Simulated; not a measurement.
# Ga2, a composed functional: a self-consistent calculation at fixed positions

Program: an electronic-structure code (development build), plane waves with its own PAW datasets. The system is an isolated atom, molecule or cluster in a periodic box.

## Input

Lengths are in Å, energies in eV and positions fractional. Keys for the starting density, mixing and convergence are left out.

```yaml
crystal:
  lattice:
    - [11.708383, 0.0, 0.0]
    - [0.0, 13.331445, 0.0]
    - [0.0, 0.0, 12.61991]
  atoms:
    - { symbol: Ga, position: [0.516443431, 0.582194071, 0.464316797], spin: 1.0 }
    - { symbol: Ga, position: [0.483556569, 0.417805929, 0.535683203], spin: 1.0 }
kpoints:
  mp_grid: { grid: [1, 1, 1], shift: [0, 0, 0] }
magnetization:
  spin_polarized: true
scf:
  occupations: { method: fermi_dirac }
hamiltonian:
  pseudopotentials: { kind: paw }
  xc: { preset: r2scan0, exx: 0.231 }
basis:
  ecutwfc: 500
```

## Result

- Free energy: -7574.2346 eV per cell, -3787.1173 eV per atom (its zero depends on the PAW datasets)
- Energy extrapolated to zero smearing: -7574.2344 eV per cell
- Valence electrons: 26
- k-points at the start of the run: 1
- Spin: collinear
- Total spin moment of the cell: about 2.0 μB

Electrons near each atom are the smooth valence density's integral over a sphere (radii in Å: Ga 1.40). The spheres may overlap, only waves up to 11 Å⁻¹ are summed, and the values aren't ionic charges. The spin moments are the program's own, from other spheres that don't overlap.

| Atom | Electrons | Spin moment, μB |
|---|---|---|
| Ga 1 | 11.62 | 0.17 |
| Ga 2 | 11.62 | 0.17 |

Long-wave Fourier components of the smooth valence density, as its integral over the cell times exp(-iG·r), in electrons:

| h k l | d, Å | Re | Im |
|---|---|---|---|
| 0 1 0 | 13.331 | -22.2 | 0.00 |
| 0 0 1 | 12.620 | -24.6 | 0.00 |
| 1 0 0 | 11.708 | -25.0 | 0.00 |
| 0 1 1 | 9.165 | 23.6 | 0.00 |
| 0 1 -1 | 9.165 | 18.4 | 0.00 |
| 1 1 0 | 8.797 | 20.1 | 0.00 |
| 1 -1 0 | 8.797 | 22.5 | 0.00 |
| 1 0 1 | 8.583 | 24.2 | 0.00 |
| 1 0 -1 | 8.583 | 23.2 | 0.00 |
| 1 1 1 | 7.217 | -22.1 | 0.00 |
| 1 1 -1 | 7.217 | -16.1 | 0.00 |
| 1 -1 1 | 7.217 | -19.3 | 0.00 |
| 1 -1 -1 | 7.217 | -23.4 | 0.00 |
| 0 2 0 | 6.666 | 12.4 | 0.00 |

This state isn't known to be the ground state.
